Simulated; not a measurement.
# As3Pt, a composed functional: a self-consistent calculation at fixed positions

Program: an electronic-structure code (development build), plane waves with its own PAW datasets. The cell is a known structure type with other elements put in, then strained and with its atoms displaced. It was generated, and needn't be a real material.

## Input

Lengths are in Å, energies in eV and positions fractional. Keys for the starting density, mixing and convergence are left out.

```yaml
crystal:
  lattice:
    - [4.010149, -0.013571, -0.024495]
    - [-0.013571, 4.076981, -0.056416]
    - [-0.024495, -0.056416, 4.08534]
  atoms:
    - { symbol: As, position: [0.026812, 0.502147, 0.555651] }
    - { symbol: As, position: [0.518939, 0.029443, 0.450175] }
    - { symbol: As, position: [0.51838, 0.490111, 0.97272] }
    - { symbol: Pt, position: [0.978314, 0.984023, 0.995012] }
kpoints:
  mp_grid: { grid: [3, 3, 3], shift: [0, 0, 0] }
magnetization:
  spin_polarized: false
scf:
  occupations: { method: fermi_dirac }
hamiltonian:
  pseudopotentials: { kind: paw }
  xc:
    exchange: hjs_pbesol
    correlation: pbesol
    exx: { coeff: 0.244, omega: 0.225 }
basis:
  ecutwfc: 420
```

## Result

The hybrid ran on the mesh above. Its free energy and density were then corrected to a 5×5×5 mesh, by adding the change that a PBEsol run showed between the two meshes.

- Free energy: -26897.4551 eV per cell, -6724.3638 eV per atom (its zero depends on the PAW datasets)
- Valence electrons: 63
- k-points at the start of the run: 14
- Spin: not polarised

Electrons near each atom are the smooth valence density's integral over a sphere (radii in Å: As 1.40, Pt 1.40). The spheres may overlap, only waves up to 11 Å⁻¹ are summed, and the values aren't ionic charges.

| Atom | Electrons |
|---|---|
| As 1 | 14.02 |
| As 2 | 13.97 |
| As 3 | 14.02 |
| Pt 4 | 17.05 |

Long-wave Fourier components of the smooth valence density, as its integral over the cell times exp(-iG·r), in electrons:

| h k l | d, Å | Re | Im |
|---|---|---|---|
| 0 0 1 | 4.084 | 2.89 | 2.83 |
| 0 1 0 | 4.076 | 1.55 | -1.37 |
| 1 0 0 | 4.010 | 1.64 | 2.59 |
| 0 1 -1 | 2.926 | 1.51 | 9.73 |
| 1 0 -1 | 2.879 | 0.37 | -1.95 |
| 1 -1 0 | 2.868 | 0.73 | -0.47 |
| 1 1 0 | 2.849 | 1.03 | 6.57 |
| 0 1 1 | 2.846 | 0.35 | -5.49 |
| 1 0 1 | 2.844 | 1.67 | 7.83 |
| 1 1 -1 | 2.368 | 31.3 | -3.57 |
| 1 -1 1 | 2.359 | 31.6 | -0.42 |
| 1 -1 -1 | 2.336 | 32.0 | -3.19 |
| 1 1 1 | 2.306 | 31.0 | -0.94 |
| 0 0 2 | 2.042 | 24.9 | 2.45 |

This state isn't known to be the ground state.
